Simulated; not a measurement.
# B16Ag8, a composed functional: a self-consistent calculation at fixed positions

Program: an electronic-structure code (development build), plane waves with its own PAW datasets. The cell is disordered. It was generated, and needn't be a real material.

## Input

Lengths are in Å, energies in eV and positions fractional. Keys for the starting density, mixing and convergence are left out.

```yaml
crystal:
  lattice:
    - [7.239497, 0.201523, -1.185217]
    - [-0.274265, 5.779322, -0.652238]
    - [0.190469, 0.135685, 5.273586]
  atoms:
    - { symbol: B, position: [0.974578, 0.786844, 0.429132] }
    - { symbol: B, position: [0.623261, 0.136445, 0.119374] }
    - { symbol: B, position: [0.582031, 0.166532, 0.448037] }
    - { symbol: B, position: [0.528333, 0.422305, 0.690356] }
    - { symbol: B, position: [0.669578, 0.422836, 0.2584] }
    - { symbol: B, position: [0.772139, 0.472096, 0.782143] }
    - { symbol: B, position: [0.267498, 0.894271, 0.717279] }
    - { symbol: B, position: [0.311012, 0.911832, 0.324855] }
    - { symbol: B, position: [0.37154, 0.182235, 0.591792] }
    - { symbol: B, position: [0.041231, 0.009398, 0.681018] }
    - { symbol: B, position: [0.882106, 0.462732, 0.107809] }
    - { symbol: B, position: [0.858924, 0.528717, 0.488487] }
    - { symbol: B, position: [0.312982, 0.405793, 0.354432] }
    - { symbol: B, position: [0.440816, 0.966604, 0.973077] }
    - { symbol: B, position: [0.167876, 0.158452, 0.366716] }
    - { symbol: B, position: [0.114019, 0.563494, 0.226845] }
    - { symbol: Ag, position: [0.148823, 0.549631, 0.646937] }
    - { symbol: Ag, position: [0.175696, 0.257412, 0.980541] }
    - { symbol: Ag, position: [0.708486, 0.782296, 0.187026] }
    - { symbol: Ag, position: [0.378838, 0.621225, 0.059995] }
    - { symbol: Ag, position: [0.772266, 0.096043, 0.794459] }
    - { symbol: Ag, position: [0.024585, 0.876224, 0.052042] }
    - { symbol: Ag, position: [0.534989, 0.786763, 0.590026] }
    - { symbol: Ag, position: [0.876892, 0.162209, 0.366095] }
kpoints:
  mp_grid: { grid: [3, 3, 4], shift: [0.5, 0.0, 0.5] }
magnetization:
  spin_polarized: false
scf:
  occupations: { method: fermi_dirac }
  lower_state_search: "off"
hamiltonian:
  pseudopotentials: { kind: paw }
  xc: { exchange: r2scan, correlation: pbe }
basis:
  ecutwfc: 500
```

## Result

- Free energy: -63304.7336 eV per cell, -2637.6972 eV per atom (its zero depends on the PAW datasets)
- Energy extrapolated to zero smearing: -63304.6317 eV per cell
- Valence electrons: 200
- k-points at the start of the run: 18
- Spin: not polarised

Electrons near each atom are the smooth valence density's integral over a sphere (radii in Å: B 1.15, Ag 1.40). The spheres may overlap, only waves up to 11 Å⁻¹ are summed, and the values aren't ionic charges.

| Atom | Electrons |
|---|---|
| B 1 | 3.26 |
| B 2 | 3.43 |
| B 3 | 3.14 |
| B 4 | 2.94 |
| B 5 | 3.22 |
| B 6 | 3.03 |
| B 7 | 3.17 |
| B 8 | 2.92 |
| B 9 | 3.20 |
| B 10 | 3.31 |
| B 11 | 3.11 |
| B 12 | 3.31 |
| B 13 | 3.21 |
| B 14 | 3.08 |
| B 15 | 3.32 |
| B 16 | 3.27 |
| Ag 17 | 18.73 |
| Ag 18 | 18.72 |
| Ag 19 | 18.76 |
| Ag 20 | 18.73 |
| Ag 21 | 18.73 |
| Ag 22 | 18.78 |
| Ag 23 | 18.55 |
| Ag 24 | 19.06 |

Long-wave Fourier components of the smooth valence density, as its integral over the cell times exp(-iG·r), in electrons:

| h k l | d, Å | Re | Im |
|---|---|---|---|
| 1 0 0 | 7.280 | 14.1 | 3.59 |
| 0 1 0 | 5.799 | 11.7 | 14.8 |
| 0 0 1 | 5.217 | 14.9 | -3.66 |
| 1 -1 0 | 4.564 | 8.92 | 56.4 |
| 1 0 -1 | 4.518 | -3.47 | -10.2 |
| 1 1 0 | 4.509 | 11.1 | 8.01 |
| 0 1 -1 | 4.062 | -4.27 | 5.63 |
| 1 0 1 | 4.009 | 19.0 | -18.6 |
| 0 1 1 | 3.717 | 12.1 | -0.21 |
| 1 1 -1 | 3.690 | 16.7 | 9.23 |
| 2 0 0 | 3.640 | -11.8 | -9.39 |
| 1 -1 -1 | 3.450 | 34.0 | 15.5 |
| 1 -1 1 | 3.420 | 19.2 | -27.8 |
| 1 1 1 | 3.188 | -3.31 | 4.95 |

This state isn't known to be the ground state.
